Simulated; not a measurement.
# NdSbNi, PBE +U: a self-consistent calculation at fixed positions

Program: an electronic-structure code (development build), plane waves with its own PAW datasets. The cell is a known structure type with other elements put in, at an estimated volume. It was generated, and needn't be a real material.

## Input

Lengths are in Å, energies in eV and positions fractional. Keys for the starting density, mixing and convergence are left out.

```yaml
crystal:
  lattice:
    - [0.0, 3.23686845, 3.23686845]
    - [3.23686845, 0.0, 3.23686845]
    - [3.23686845, 3.23686845, 0.0]
  atoms:
    - { symbol: Nd, position: [0.5, 0.5, 0.5] }
    - { symbol: Sb, position: [0.0, 0.0, 0.0] }
    - { symbol: Ni, position: [0.25, 0.25, 0.25] }
kpoints:
  mp_grid: { grid: [5, 5, 5], shift: [0.0, 0.0, 0.0] }
magnetization:
  spin_polarized: true
scf:
  occupations: { method: fermi_dirac }
hamiltonian:
  pseudopotentials: { kind: paw }
  xc: pbe
  hubbard:
    projectors: all-electron-ortho-atomic
    sites:
      - { species: Nd, l: f, u_eff: 7.33 }
      - { species: Ni, l: d, u_eff: 6.3 }
basis:
  ecutwfc: 420
```

## Result

- Free energy: -19654.2168 eV per cell, -6551.4056 eV per atom (its zero depends on the PAW datasets)
- Energy extrapolated to zero smearing: -19654.2113 eV per cell
- Valence electrons: 47
- k-points at the start of the run: 63 (the crystal's symmetry wasn't imposed)
- Spin: collinear
- Total spin moment of the cell: about 3.0 μB

Electrons near each atom are the smooth valence density's integral over a sphere (radii in Å: Nd 1.40, Sb 1.40, Ni 1.38). The spheres may overlap, only waves up to 11 Å⁻¹ are summed, and the values aren't ionic charges. The spin moments are the program's own, from other spheres that don't overlap.

| Atom | Electrons | Spin moment, μB |
|---|---|---|
| Nd 1 | 11.55 | 2.99 |
| Sb 2 | 13.22 | -0.03 |
| Ni 3 | 17.76 | -0.05 |

Long-wave Fourier components of the smooth valence density, as the integral over the cell of the density times exp(-iG·r), in electrons:

| h k l | d, Å | Re | Im |
|---|---|---|---|
| 0 0 1 | 3.738 | 2.22 | -15.1 |
| 0 1 0 | 3.738 | 2.22 | -15.1 |
| 1 0 0 | 3.738 | 2.22 | -15.1 |
| 1 1 1 | 3.738 | 2.22 | 15.1 |
| 0 1 1 | 3.237 | 2.30 | 0.00 |
| 1 0 1 | 3.237 | 2.30 | 0.00 |
| 1 1 0 | 3.237 | 2.30 | 0.00 |
| 0 1 -1 | 2.289 | 22.7 | 0.00 |
| 1 0 -1 | 2.289 | 22.7 | 0.00 |
| 1 1 2 | 2.289 | 22.7 | 0.00 |
| 1 2 1 | 2.289 | 22.7 | 0.00 |
| 1 -1 0 | 2.289 | 22.7 | 0.00 |
| 2 1 1 | 2.289 | 22.7 | 0.00 |
| 0 1 2 | 1.952 | 2.71 | 10.3 |

This state isn't known to be the ground state. An open f shell has many self-consistent states, and a run often ends in a higher one.
